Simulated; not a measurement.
# Nb6Ge2, LDA: a self-consistent calculation at fixed positions

Program: an electronic-structure code (development build), plane waves with its own PAW datasets. The cell is a known structure type with other elements put in, then strained and with its atoms displaced. It was generated, and needn't be a real material.

## Input

Lengths are in Å, energies in eV and positions fractional. Keys for the starting density, mixing and convergence are left out.

```yaml
crystal:
  lattice:
    - [5.155541, -0.14861, 0.080505]
    - [-0.14861, 5.090957, -0.003215]
    - [0.080505, -0.003215, 5.096679]
  atoms:
    - { symbol: Nb, position: [0.24601, 0.002529, 0.476961] }
    - { symbol: Nb, position: [0.532477, 0.757677, 0.01591] }
    - { symbol: Nb, position: [0.764147, 0.018641, 0.507471] }
    - { symbol: Nb, position: [0.484065, 0.24928, 0.012905] }
    - { symbol: Nb, position: [0.976165, 0.49495, 0.761763] }
    - { symbol: Nb, position: [0.976486, 0.511604, 0.249665] }
    - { symbol: Ge, position: [0.0332, 0.025431, 0.997235] }
    - { symbol: Ge, position: [0.472244, 0.465336, 0.548805] }
kpoints:
  mp_grid: { grid: [4, 4, 4], shift: [0.0, 0.5, 0.5] }
magnetization:
  spin_polarized: false
scf:
  occupations: { method: fermi_dirac }
  lower_state_search: "off"
hamiltonian:
  pseudopotentials: { kind: paw }
  xc: lda
basis:
  ecutwfc: 420
```

## Result

- Free energy: -35088.8062 eV per cell, -4386.1008 eV per atom (its zero depends on the PAW datasets)
- Energy extrapolated to zero smearing: -35088.6743 eV per cell
- Valence electrons: 106
- k-points at the start of the run: 32
- Spin: not polarised

Electrons near each atom are the smooth valence density's integral over a sphere (radii in Å: Nb 1.40, Ge 1.40). The spheres may overlap, only waves up to 11 Å⁻¹ are summed, and the values aren't ionic charges.

| Atom | Electrons |
|---|---|
| Nb 1 | 11.66 |
| Nb 2 | 11.58 |
| Nb 3 | 11.59 |
| Nb 4 | 11.75 |
| Nb 5 | 11.66 |
| Nb 6 | 11.61 |
| Ge 7 | 13.36 |
| Ge 8 | 13.30 |

Long-wave Fourier components of the smooth valence density, as the integral over the cell of the density times exp(-iG·r), in electrons:

| h k l | d, Å | Re | Im |
|---|---|---|---|
| 1 0 0 | 5.147 | 1.14 | -0.54 |
| 0 0 1 | 5.095 | 1.38 | 0.98 |
| 0 1 0 | 5.085 | 0.63 | -5.51 |
| 1 -1 0 | 3.727 | 7.29 | -3.95 |
| 1 0 1 | 3.679 | 3.00 | -1.10 |
| 0 1 1 | 3.599 | 5.80 | -2.28 |
| 0 1 -1 | 3.599 | 2.26 | 5.38 |
| 1 0 -1 | 3.565 | 4.95 | 1.99 |
| 1 1 0 | 3.517 | 2.54 | -1.79 |
| 1 -1 1 | 3.041 | -0.22 | 2.53 |
| 1 -1 -1 | 2.976 | 3.27 | -3.08 |
| 1 1 1 | 2.924 | -5.51 | -3.57 |
| 1 1 -1 | 2.866 | -2.00 | -9.91 |
| 2 0 0 | 2.574 | 26.7 | 2.38 |

This state isn't known to be the ground state.
